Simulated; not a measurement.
# Mn2N2, a composed functional +U: a self-consistent calculation at fixed positions

Program: an electronic-structure code (development build), plane waves with its own PAW datasets. The cell is a known structure type with other elements put in, at an estimated volume. It was generated, and needn't be a real material.

## Input

Lengths are in Å, energies in eV and positions fractional. Keys for the starting density, mixing and convergence are left out.

```yaml
crystal:
  lattice:
    - [0.0, 2.180356, 2.180356]
    - [4.360712, 0.0, 4.360712]
    - [2.180356, 2.180356, 0.0]
  atoms:
    - { symbol: Mn, position: [0.0, 0.0, 0.0], spin: 4.5 }
    - { symbol: Mn, position: [0.0, 0.5, 0.0], spin: 4.5 }
    - { symbol: "N", position: [0.5, 0.25, 0.5] }
    - { symbol: "N", position: [0.5, 0.75, 0.5] }
kpoints:
  mp_grid: { grid: [7, 4, 7], shift: [0.0, 0.5, 0.0] }
magnetization:
  spin_polarized: true
scf:
  occupations: { method: fermi_dirac }
hamiltonian:
  pseudopotentials: { kind: paw }
  xc: { exchange: r2scan, correlation: pbe }
  hubbard:
    projectors: all-electron-ortho-atomic
    sites: [{ species: Mn, l: d, u_eff: 3.95 }]
basis:
  ecutwfc: 500
```

## Result

- Free energy: -8576.3207 eV per cell, -2144.0802 eV per atom (its zero depends on the PAW datasets)
- Energy extrapolated to zero smearing: -8576.3072 eV per cell
- Valence electrons: 40
- k-points at the start of the run: 56
- Spin: collinear
- Total spin moment of the cell: about 8.0 μB

Electrons near each atom are the smooth valence density's integral over a sphere (radii in Å: Mn 1.40, N 1.02). The spheres may overlap, only waves up to 11 Å⁻¹ are summed, and the values aren't ionic charges. The spin moments are the program's own, from other spheres that don't overlap.

| Atom | Electrons | Spin moment, μB |
|---|---|---|
| Mn 1 | 14.40 | 3.98 |
| Mn 2 | 14.40 | 3.98 |
| N 3 | 4.89 | -0.38 |
| N 4 | 4.89 | -0.38 |

Long-wave Fourier components of the smooth valence density, as its integral over the cell times exp(-iG·r), in electrons:

| h k l | d, Å | Re | Im |
|---|---|---|---|
| 0 0 1 | 2.518 | 12.5 | 0.00 |
| 0 2 0 | 2.518 | 12.5 | 0.00 |
| 1 0 0 | 2.518 | 12.5 | 0.00 |
| 1 2 1 | 2.518 | 12.5 | 0.00 |
| 0 2 1 | 2.180 | 21.2 | 0.00 |
| 1 0 1 | 2.180 | 21.1 | 0.00 |
| 1 2 0 | 2.180 | 21.2 | 0.00 |
| 0 2 -1 | 1.542 | 13.1 | 0.00 |
| 1 0 -1 | 1.542 | 13.1 | 0.00 |
| 1 2 2 | 1.542 | 13.1 | 0.00 |
| 1 4 1 | 1.542 | 13.2 | 0.00 |
| 1 -2 0 | 1.542 | 13.1 | 0.00 |
| 2 2 1 | 1.542 | 13.1 | 0.00 |
| 1 2 -1 | 1.315 | 7.17 | 0.00 |

This state isn't known to be the ground state.
